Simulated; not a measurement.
# CrKP2S6, r2SCAN: a self-consistent calculation at fixed positions

Program: an electronic-structure code (development build), plane waves with its own PAW datasets. The cell is a crystal's, with a point defect. It was generated, and needn't be a real material.

## Input

Lengths are in Å, energies in eV and positions fractional. Keys for the starting density, mixing and convergence are left out.

```yaml
crystal:
  lattice:
    - [4.236102, 4.771382, -0.01877]
    - [4.172692, -4.715052, -0.017747]
    - [0.891341, 0.006458, -6.227394]
  atoms:
    - { symbol: Cr, position: [0.479135, 0.501597, 0.993965] }
    - { symbol: K, position: [0.091529, 0.919468, 0.500993] }
    - { symbol: P, position: [0.036382, 0.362232, 0.914346] }
    - { symbol: P, position: [0.648714, 0.967588, 0.084195] }
    - { symbol: S, position: [0.796927, 0.468793, 0.77101] }
    - { symbol: S, position: [0.5203, 0.188, 0.229571] }
    - { symbol: S, position: [0.159681, 0.490473, 0.22008] }
    - { symbol: S, position: [0.309249, 0.391294, 0.698653] }
    - { symbol: S, position: [0.638636, 0.661834, 0.304186] }
    - { symbol: S, position: [0.972378, 0.041028, 0.008342] }
kpoints:
  mp_grid: { grid: [3, 3, 3], shift: [0.0, 0.5, 0.5] }
magnetization:
  spin_polarized: false
scf:
  occupations: { method: fermi_dirac }
  lower_state_search: "off"
hamiltonian:
  pseudopotentials: { kind: paw }
  xc: r2scan
basis:
  ecutwfc: 500
```

## Result

- Free energy: -11881.2116 eV per cell, -1188.1212 eV per atom (its zero depends on the PAW datasets)
- Energy extrapolated to zero smearing: -11881.0840 eV per cell
- Valence electrons: 69
- k-points at the start of the run: 14
- Spin: not polarised

Electrons near each atom are the smooth valence density's integral over a sphere (radii in Å: Cr 1.40, K 1.40, P 1.39, S 1.32). The spheres may overlap, only waves up to 11 Å⁻¹ are summed, and the values aren't ionic charges.

| Atom | Electrons |
|---|---|
| Cr 1 | 13.29 |
| K 2 | 7.80 |
| P 3 | 5.37 |
| P 4 | 5.13 |
| S 5 | 5.51 |
| S 6 | 5.57 |
| S 7 | 5.24 |
| S 8 | 5.43 |
| S 9 | 5.25 |
| S 10 | 5.67 |

Long-wave Fourier components of the smooth valence density, as its integral over the cell times exp(-iG·r), in electrons:

| h k l | d, Å | Re | Im |
|---|---|---|---|
| 1 0 0 | 6.296 | -5.65 | -2.23 |
| 0 0 1 | 6.223 | 15.5 | -4.68 |
| 0 1 0 | 6.214 | -14.3 | -4.34 |
| 1 -1 0 | 4.743 | 17.4 | 2.03 |
| 1 0 1 | 4.693 | -9.01 | 10.7 |
| 0 1 1 | 4.658 | -7.55 | -12.4 |
| 1 0 -1 | 4.200 | -11.7 | -1.45 |
| 0 1 -1 | 4.176 | -15.2 | -1.01 |
| 1 1 0 | 4.159 | 10.5 | 3.83 |
| 1 -1 1 | 3.772 | 8.09 | 12.6 |
| 1 -1 -1 | 3.772 | 4.18 | 9.44 |
| 1 1 1 | 3.718 | 9.58 | 4.94 |
| 1 1 -1 | 3.246 | 1.07 | -0.27 |
| 2 0 0 | 3.148 | 11.8 | -6.40 |

This state isn't known to be the ground state.
